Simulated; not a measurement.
# Cu2Si2Dy2, a composed functional: a self-consistent calculation at fixed positions

Program: an electronic-structure code (development build), plane waves with its own PAW datasets. The cell is strained, with displaced atoms. It was generated, and needn't be a real material.

## Input

Lengths are in Å, energies in eV and positions fractional. Keys for the starting density, mixing and convergence are left out.

```yaml
crystal:
  lattice:
    - [2.05989, 3.654912, -0.052028]
    - [-2.157898, 3.711497, 0.012552]
    - [-0.115515, -0.040768, 7.687884]
  atoms:
    - { symbol: Cu, position: [0.293059, 0.41004, 0.203333] }
    - { symbol: Cu, position: [0.671534, 0.663492, 0.730755] }
    - { symbol: Si, position: [0.37084, 0.315511, 0.756254] }
    - { symbol: Si, position: [0.600256, 0.667669, 0.224283] }
    - { symbol: Dy, position: [0.050126, 0.012089, 0.041646] }
    - { symbol: Dy, position: [0.04678, 0.992357, 0.517901] }
kpoints:
  mp_grid: { grid: [5, 5, 3], shift: [0.5, 0.0, 0.0] }
magnetization:
  spin_polarized: false
scf:
  occupations: { method: gaussian, width: 0.0238 }
  lower_state_search: "off"
hamiltonian:
  pseudopotentials: { kind: paw }
  xc:
    exchange: { pbe: { weight: 1.0, kappa: 0.602, mu: 0.2172 } }
    correlation: lyp
basis:
  ecutwfc: 420
```

## Result

- Free energy: -35678.4503 eV per cell, -5946.4084 eV per atom (its zero depends on the PAW datasets)
- Energy extrapolated to zero smearing: -35678.4405 eV per cell
- Valence electrons: 86
- k-points at the start of the run: 38
- Spin: not polarised

Electrons near each atom are the smooth valence density's integral over a sphere (radii in Å: Cu 1.40, Si 1.40, Dy 1.40). The spheres may overlap, only waves up to 11 Å⁻¹ are summed, and the values aren't ionic charges.

| Atom | Electrons |
|---|---|
| Cu 1 | 18.92 |
| Cu 2 | 18.68 |
| Si 3 | 3.36 |
| Si 4 | 3.77 |
| Dy 5 | 18.10 |
| Dy 6 | 17.87 |

Long-wave Fourier components of the smooth valence density, as its integral over the cell times exp(-iG·r), in electrons:

| h k l | d, Å | Re | Im |
|---|---|---|---|
| 0 0 1 | 7.685 | 3.25 | -2.00 |
| 0 0 2 | 3.842 | -5.56 | -24.0 |
| 0 1 0 | 3.702 | 5.61 | 4.64 |
| 1 1 0 | 3.682 | 13.7 | -7.69 |
| 1 0 0 | 3.616 | 12.9 | -10.2 |
| 0 1 1 | 3.363 | -21.8 | -2.77 |
| 1 1 -1 | 3.335 | -24.5 | 9.59 |
| 1 0 -1 | 3.313 | 25.1 | -0.97 |
| 0 1 -1 | 3.308 | 15.1 | -8.03 |
| 1 1 1 | 3.306 | 21.8 | -1.78 |
| 1 0 1 | 3.233 | -27.0 | -10.8 |
| 0 1 2 | 2.694 | 37.5 | -5.65 |
| 1 0 -2 | 2.676 | 37.7 | -2.74 |
| 1 1 -2 | 2.674 | 29.4 | -1.96 |

This state isn't known to be the ground state.
